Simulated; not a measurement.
# Si2Mo2YC, a composed functional: a self-consistent calculation at fixed positions

Program: an electronic-structure code (development build), plane waves with its own PAW datasets. The cell is a known structure type with other elements put in, then strained and with its atoms displaced. It was generated, and needn't be a real material.

## Input

Lengths are in Å, energies in eV and positions fractional. Keys for the starting density, mixing and convergence are left out.

```yaml
crystal:
  lattice:
    - [4.160501, -0.003504, -0.012023]
    - [-0.003504, 4.175664, -0.08581]
    - [-0.015434, -0.110152, 5.296602]
  atoms:
    - { symbol: Si, position: [0.516331, 0.52984, 0.28606] }
    - { symbol: Si, position: [0.468773, 0.512457, 0.717727] }
    - { symbol: Mo, position: [0.058015, 0.505545, 0.007088] }
    - { symbol: Mo, position: [0.509951, 0.98, 0.007657] }
    - { symbol: "Y", position: [0.016032, 0.976291, 0.496482] }
    - { symbol: C, position: [0.02607, 0.985292, 0.972834] }
kpoints:
  mp_grid: { grid: [4, 4, 4], shift: [0.5, 0.0, 0.0] }
magnetization:
  spin_polarized: false
scf:
  occupations: { method: fermi_dirac, width: 0.0105 }
  lower_state_search: "off"
hamiltonian:
  pseudopotentials: { kind: paw }
  xc: { exchange: r2scan, correlation: pbe }
basis:
  ecutwfc: 500
```

## Result

- Free energy: -15325.1292 eV per cell, -2554.1882 eV per atom (its zero depends on the PAW datasets)
- Energy extrapolated to zero smearing: -15325.1283 eV per cell
- Valence electrons: 51
- k-points at the start of the run: 32
- Spin: not polarised

Electrons near each atom are the smooth valence density's integral over a sphere (radii in Å: Si 1.40, Mo 1.40, Y 1.40, C 1.06). The spheres may overlap, only waves up to 11 Å⁻¹ are summed, and the values aren't ionic charges.

| Atom | Electrons |
|---|---|
| Si 1 | 3.90 |
| Si 2 | 3.91 |
| Mo 3 | 13.17 |
| Mo 4 | 13.12 |
| Y 5 | 8.86 |
| C 6 | 4.09 |

Long-wave Fourier components of the smooth valence density, as its integral over the cell times exp(-iG·r), in electrons:

| h k l | d, Å | Re | Im |
|---|---|---|---|
| 0 0 1 | 5.293 | 16.7 | -0.65 |
| 0 1 0 | 4.173 | 5.81 | 3.60 |
| 1 0 0 | 4.160 | 5.21 | -4.45 |
| 0 1 -1 | 3.345 | -2.91 | 0.42 |
| 1 0 -1 | 3.280 | -3.54 | -2.74 |
| 1 0 1 | 3.262 | -2.81 | -1.95 |
| 0 1 1 | 3.213 | -2.40 | 0.93 |
| 1 -1 0 | 2.949 | -5.34 | 2.50 |
| 1 1 0 | 2.944 | -5.04 | 2.41 |
| 0 0 2 | 2.647 | 18.3 | -0.30 |
| 1 1 -1 | 2.610 | -15.0 | 0.97 |
| 1 -1 1 | 2.604 | -15.1 | 4.68 |
| 1 -1 -1 | 2.549 | -14.7 | 2.96 |
| 1 1 1 | 2.537 | -14.7 | 2.56 |

This state isn't known to be the ground state.
